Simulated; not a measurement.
# Fe4As4S4, a composed functional: a self-consistent calculation at fixed positions

Program: an electronic-structure code (development build), plane waves with its own PAW datasets. The cell is strained, with displaced atoms. It was generated, and needn't be a real material.

## Input

Lengths are in Å, energies in eV and positions fractional. Keys for the starting density, mixing and convergence are left out.

```yaml
crystal:
  lattice:
    - [5.695156, -0.040567, -0.008707]
    - [-0.040047, 5.655732, 0.077483]
    - [-2.175527, 0.088667, 5.483595]
  atoms:
    - { symbol: Fe, position: [0.270076, 0.996906, 0.300368] }
    - { symbol: Fe, position: [0.727566, 0.983181, 0.711956] }
    - { symbol: Fe, position: [0.252573, 0.496423, 0.789608] }
    - { symbol: Fe, position: [0.715527, 0.494026, 0.203428] }
    - { symbol: As, position: [0.148625, 0.362076, 0.324674] }
    - { symbol: As, position: [0.853695, 0.620162, 0.628571] }
    - { symbol: As, position: [0.157859, 0.129145, 0.860495] }
    - { symbol: As, position: [0.848809, 0.906607, 0.105286] }
    - { symbol: S, position: [0.346664, 0.609327, 0.16688] }
    - { symbol: S, position: [0.658517, 0.380211, 0.817574] }
    - { symbol: S, position: [0.365693, 0.879857, 0.655779] }
    - { symbol: S, position: [0.640871, 0.121971, 0.302154] }
kpoints:
  mp_grid: { grid: [4, 3, 4], shift: [0.5, 0.0, 0.5] }
magnetization:
  spin_polarized: false
scf:
  occupations: { method: methfessel_paxton, width: 0.0586 }
  lower_state_search: "off"
hamiltonian:
  pseudopotentials: { kind: paw }
  xc: { exchange: rpw86, correlation: pbe }
basis:
  ecutwfc: 420
```

## Result

- Free energy: -41244.0868 eV per cell, -3437.0072 eV per atom (its zero depends on the PAW datasets)
- Energy extrapolated to zero smearing: -41244.0870 eV per cell
- Valence electrons: 148
- k-points at the start of the run: 24
- Spin: not polarised

Electrons near each atom are the smooth valence density's integral over a sphere (radii in Å: Fe 1.40, As 1.40, S 1.32). The spheres may overlap, only waves up to 11 Å⁻¹ are summed, and the values aren't ionic charges.

| Atom | Electrons |
|---|---|
| Fe 1 | 16.65 |
| Fe 2 | 16.60 |
| Fe 3 | 16.35 |
| Fe 4 | 16.31 |
| As 5 | 14.39 |
| As 6 | 14.41 |
| As 7 | 14.28 |
| As 8 | 14.40 |
| S 9 | 5.72 |
| S 10 | 5.51 |
| S 11 | 5.80 |
| S 12 | 5.58 |

Long-wave Fourier components of the smooth valence density, as its integral over the cell times exp(-iG·r), in electrons:

| h k l | d, Å | Re | Im |
|---|---|---|---|
| 0 1 0 | 5.654 | 1.60 | -2.57 |
| 0 0 1 | 5.479 | 3.64 | -0.02 |
| 1 0 0 | 5.290 | 12.1 | -0.57 |
| 1 0 -1 | 4.794 | 4.27 | -1.26 |
| 0 1 1 | 3.989 | -1.67 | -2.29 |
| 0 1 -1 | 3.882 | 7.76 | -3.44 |
| 1 -1 0 | 3.869 | 18.4 | 2.22 |
| 1 1 0 | 3.857 | -19.3 | -0.60 |
| 1 -1 -1 | 3.705 | 37.7 | 5.20 |
| 1 1 -1 | 3.610 | 39.2 | 9.45 |
| 1 0 1 | 3.252 | -0.39 | 2.73 |
| 1 0 -2 | 2.912 | -42.2 | 5.95 |
| 1 1 1 | 2.836 | -8.49 | -0.90 |
| 0 2 0 | 2.827 | 47.0 | 3.34 |

This state isn't known to be the ground state.
